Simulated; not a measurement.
# B2C4N2, RPBE: a self-consistent calculation at fixed positions

Program: an electronic-structure code (development build), plane waves with its own PAW datasets. The cell is strained, with displaced atoms. It was generated, and needn't be a real material.

## Input

Lengths are in Å, energies in eV and positions fractional. Keys for the starting density, mixing and convergence are left out.

```yaml
crystal:
  lattice:
    - [2.630623, 2.585601, -0.055398]
    - [-2.569533, 2.523886, 0.008051]
    - [-0.045015, -0.033935, 3.638194]
  atoms:
    - { symbol: B, position: [0.755871, 0.24421, 0.118149] }
    - { symbol: B, position: [0.260517, 0.741558, 0.096963] }
    - { symbol: C, position: [0.985482, 0.997378, 0.892424] }
    - { symbol: C, position: [0.530643, 0.512985, 0.89421] }
    - { symbol: C, position: [0.258952, 0.279054, 0.622606] }
    - { symbol: C, position: [0.751944, 0.74348, 0.623329] }
    - { symbol: "N", position: [0.491677, 0.025317, 0.372084] }
    - { symbol: "N", position: [0.005367, 0.479412, 0.364665] }
kpoints:
  mp_grid: { grid: [5, 5, 5], shift: [0.5, 0.5, 0.5] }
magnetization:
  spin_polarized: false
scf:
  occupations: { method: fermi_dirac }
  lower_state_search: "off"
hamiltonian:
  pseudopotentials: { kind: paw }
  xc: rpbe
basis:
  ecutwfc: 420
```

## Result

- Free energy: -2092.6229 eV per cell, -261.5779 eV per atom (its zero depends on the PAW datasets)
- Energy extrapolated to zero smearing: -2092.6229 eV per cell
- Valence electrons: 32
- k-points at the start of the run: 63
- Spin: not polarised

Electrons near each atom are the smooth valence density's integral over a sphere (radii in Å: B 1.15, C 1.06, N 1.02). The spheres may overlap, only waves up to 11 Å⁻¹ are summed, and the values aren't ionic charges.

| Atom | Electrons |
|---|---|
| B 1 | 4.66 |
| B 2 | 4.13 |
| C 3 | 4.56 |
| C 4 | 4.74 |
| C 5 | 4.34 |
| C 6 | 4.27 |
| N 7 | 5.28 |
| N 8 | 5.38 |

Long-wave Fourier components of the smooth valence density, as the integral over the cell of the density times exp(-iG·r), in electrons:

| h k l | d, Å | Re | Im |
|---|---|---|---|
| 1 0 0 | 3.687 | -0.12 | 0.50 |
| 0 0 1 | 3.637 | -1.56 | -0.50 |
| 0 1 0 | 3.601 | -0.57 | -0.78 |
| 1 0 -1 | 2.629 | 0.54 | 0.69 |
| 1 -1 0 | 2.599 | -0.17 | 0.11 |
| 0 1 1 | 2.564 | -0.72 | 0.60 |
| 1 1 0 | 2.554 | -2.98 | 0.04 |
| 0 1 -1 | 2.554 | 1.04 | 0.94 |
| 1 0 1 | 2.551 | -0.28 | 0.43 |
| 1 -1 -1 | 2.139 | 2.47 | -8.06 |
| 1 1 -1 | 2.108 | 8.38 | -2.87 |
| 1 -1 1 | 2.091 | 2.34 | 7.84 |
| 1 1 1 | 2.072 | 8.01 | 1.98 |
| 2 0 0 | 1.843 | 2.87 | 0.08 |

This state isn't known to be the ground state.
